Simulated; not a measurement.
# GeAg2Be4Ba, HSE06: a self-consistent calculation at fixed positions

Program: an electronic-structure code (development build), plane waves with its own PAW datasets. The cell is a known structure type with other elements put in, at an estimated volume. It was generated, and needn't be a real material.

## Input

Lengths are in Å, energies in eV and positions fractional. Keys for the starting density, mixing and convergence are left out.

```yaml
crystal:
  lattice:
    - [-3.036397, 3.036397, 3.565142]
    - [3.036397, -3.036397, 3.565142]
    - [3.036397, 3.036397, -3.565142]
  atoms:
    - { symbol: Ge, position: [0.5, 0.5, 0.0] }
    - { symbol: Ag, position: [0.75, 0.25, 0.5] }
    - { symbol: Ag, position: [0.25, 0.75, 0.5] }
    - { symbol: Be, position: [0.5323, 0.5323, 0.3766] }
    - { symbol: Be, position: [0.4677, 0.8443, 0.0] }
    - { symbol: Be, position: [0.1557, 0.1557, 0.6234] }
    - { symbol: Be, position: [0.8443, 0.4677, 0.0] }
    - { symbol: Ba, position: [0.0, 0.0, 0.0] }
kpoints:
  mp_grid: { grid: [2, 2, 3], shift: [0, 0, 0] }
magnetization:
  spin_polarized: false
scf:
  occupations: { method: fermi_dirac, width: 0.0274 }
hamiltonian:
  pseudopotentials: { kind: paw }
  xc: hse06
basis:
  ecutwfc: 420
```

## Result

The hybrid ran on the mesh above. Its free energy and density were then corrected to a 4×4×4 mesh, by adding the change that a PBE run showed between the two meshes.

- Free energy: -25800.8483 eV per cell, -3225.1060 eV per atom (its zero depends on the PAW datasets)
- Valence electrons: 70
- k-points at the start of the run: 6
- Spin: not polarised

Electrons near each atom are the smooth valence density's integral over a sphere (radii in Å: Ge 1.40, Ag 1.40, Be 1.31, Ba 1.40). The spheres may overlap, only waves up to 11 Å⁻¹ are summed, and the values aren't ionic charges.

| Atom | Electrons |
|---|---|
| Ge 1 | 13.69 |
| Ag 2 | 18.28 |
| Ag 3 | 18.28 |
| Be 4 | 2.17 |
| Be 5 | 2.17 |
| Be 6 | 2.17 |
| Be 7 | 2.17 |
| Ba 8 | 7.52 |

Long-wave Fourier components of the smooth valence density, as its integral over the cell times exp(-iG·r), in electrons:

| h k l | d, Å | Re | Im |
|---|---|---|---|
| 1 0 -1 | 4.623 | -6.79 | 0.00 |
| 0 1 0 | 4.623 | -6.80 | 0.00 |
| 0 1 -1 | 4.623 | -6.79 | 0.00 |
| 1 0 0 | 4.623 | -6.80 | 0.00 |
| 0 0 1 | 4.294 | -13.0 | 0.00 |
| 1 -1 0 | 4.294 | -13.0 | 0.00 |
| 1 1 -1 | 3.565 | -14.4 | 0.01 |
| 1 -1 1 | 3.036 | 37.2 | 0.00 |
| 1 -1 -1 | 3.036 | 37.2 | 0.00 |
| 0 2 -1 | 2.743 | 35.4 | 1.22 |
| 1 1 0 | 2.743 | 35.4 | -1.22 |
| 1 1 -2 | 2.743 | 35.5 | -1.23 |
| 2 0 -1 | 2.743 | 35.4 | 1.22 |
| 0 1 1 | 2.538 | -6.21 | 0.56 |

This state isn't known to be the ground state.
